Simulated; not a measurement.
# K2Fe4S6, PBE +U: a self-consistent calculation at fixed positions

Program: an electronic-structure code (development build), plane waves with its own PAW datasets. The cell is a slab in vacuum. It was generated, and needn't be a real material.

## Input

Lengths are in Å, energies in eV and positions fractional. Keys for the starting density, mixing and convergence are left out.

```yaml
crystal:
  lattice:
    - [7.023483, 0.0, 0.0]
    - [1.415753, 8.740947, 0.0]
    - [0.0, 0.0, 18.312328]
  atoms:
    - { symbol: K, position: [0.292069, 0.570896, 0.153504] }
    - { symbol: K, position: [0.615965, 0.994376, 0.187069] }
    - { symbol: Fe, position: [0.840762, 0.197653, 0.020439], spin: 4.0 }
    - { symbol: Fe, position: [0.089228, 0.194263, 0.208262], spin: 4.0 }
    - { symbol: Fe, position: [0.128366, 0.997624, 0.089038], spin: -4.0 }
    - { symbol: Fe, position: [0.807971, 0.367928, 0.140625], spin: -4.0 }
    - { symbol: S, position: [0.878984, 0.931892, 0.028479] }
    - { symbol: S, position: [0.097687, 0.256391, 0.085887] }
    - { symbol: S, position: [0.789158, 0.631027, 0.137286] }
    - { symbol: S, position: [0.09532, 0.940435, 0.206303] }
    - { symbol: S, position: [0.57478, 0.296083, 0.075575] }
    - { symbol: S, position: [0.390212, 0.90522, 0.035954] }
kpoints:
  mp_grid: { grid: [3, 2, 1], shift: [0.0, 0.0, 0.0] }
magnetization:
  spin_polarized: true
scf:
  occupations: { method: fermi_dirac }
hamiltonian:
  pseudopotentials: { kind: paw }
  xc: pbe
  hubbard:
    sites: [{ species: Fe, l: d, u_eff: 4.46 }]
    projectors: all-electron-ortho-atomic
basis:
  ecutwfc: 420
```

## Result

- Free energy: -26402.9052 eV per cell, -2200.2421 eV per atom (its zero depends on the PAW datasets)
- Energy extrapolated to zero smearing: -26402.8325 eV per cell
- Valence electrons: 118
- k-points at the start of the run: 4
- Spin: collinear
- Total spin moment of the cell: about 0.0 μB

Electrons near each atom are the smooth valence density's integral over a sphere (radii in Å: K 1.40, Fe 1.40, S 1.32). The spheres may overlap, only waves up to 11 Å⁻¹ are summed, and the values aren't ionic charges. The spin moments are the program's own, from other spheres that don't overlap.

| Atom | Electrons | Spin moment, μB |
|---|---|---|
| K 1 | 7.79 | 0.00 |
| K 2 | 7.80 | 0.00 |
| Fe 3 | 15.50 | 3.10 |
| Fe 4 | 15.25 | 3.19 |
| Fe 5 | 15.92 | -3.21 |
| Fe 6 | 15.53 | -3.15 |
| S 7 | 5.26 | -0.02 |
| S 8 | 5.55 | -0.01 |
| S 9 | 5.13 | -0.03 |
| S 10 | 5.39 | 0.00 |
| S 11 | 5.45 | 0.01 |
| S 12 | 5.19 | -0.01 |

Long-wave Fourier components of the smooth valence density, as its integral over the cell times exp(-iG·r), in electrons:

| h k l | d, Å | Re | Im |
|---|---|---|---|
| 0 0 1 | 18.312 | 79.0 | -71.3 |
| 0 0 2 | 9.156 | 7.20 | -76.0 |
| 0 1 0 | 8.741 | 25.0 | -34.7 |
| 0 1 1 | 7.888 | -1.75 | -33.6 |
| 0 1 -1 | 7.888 | 37.8 | -13.0 |
| 1 0 0 | 6.933 | 33.0 | 7.38 |
| 1 0 1 | 6.484 | 19.0 | -10.4 |
| 1 0 -1 | 6.484 | 22.3 | 30.4 |
| 0 1 2 | 6.322 | -10.1 | -10.7 |
| 0 1 -2 | 6.322 | 28.5 | 3.72 |
| 0 0 3 | 6.104 | -24.8 | -30.5 |
| 1 1 0 | 5.912 | 28.0 | -34.2 |
| 1 1 1 | 5.626 | 1.51 | -30.0 |
| 1 1 -1 | 5.626 | 49.1 | -11.4 |

This state isn't known to be the ground state.
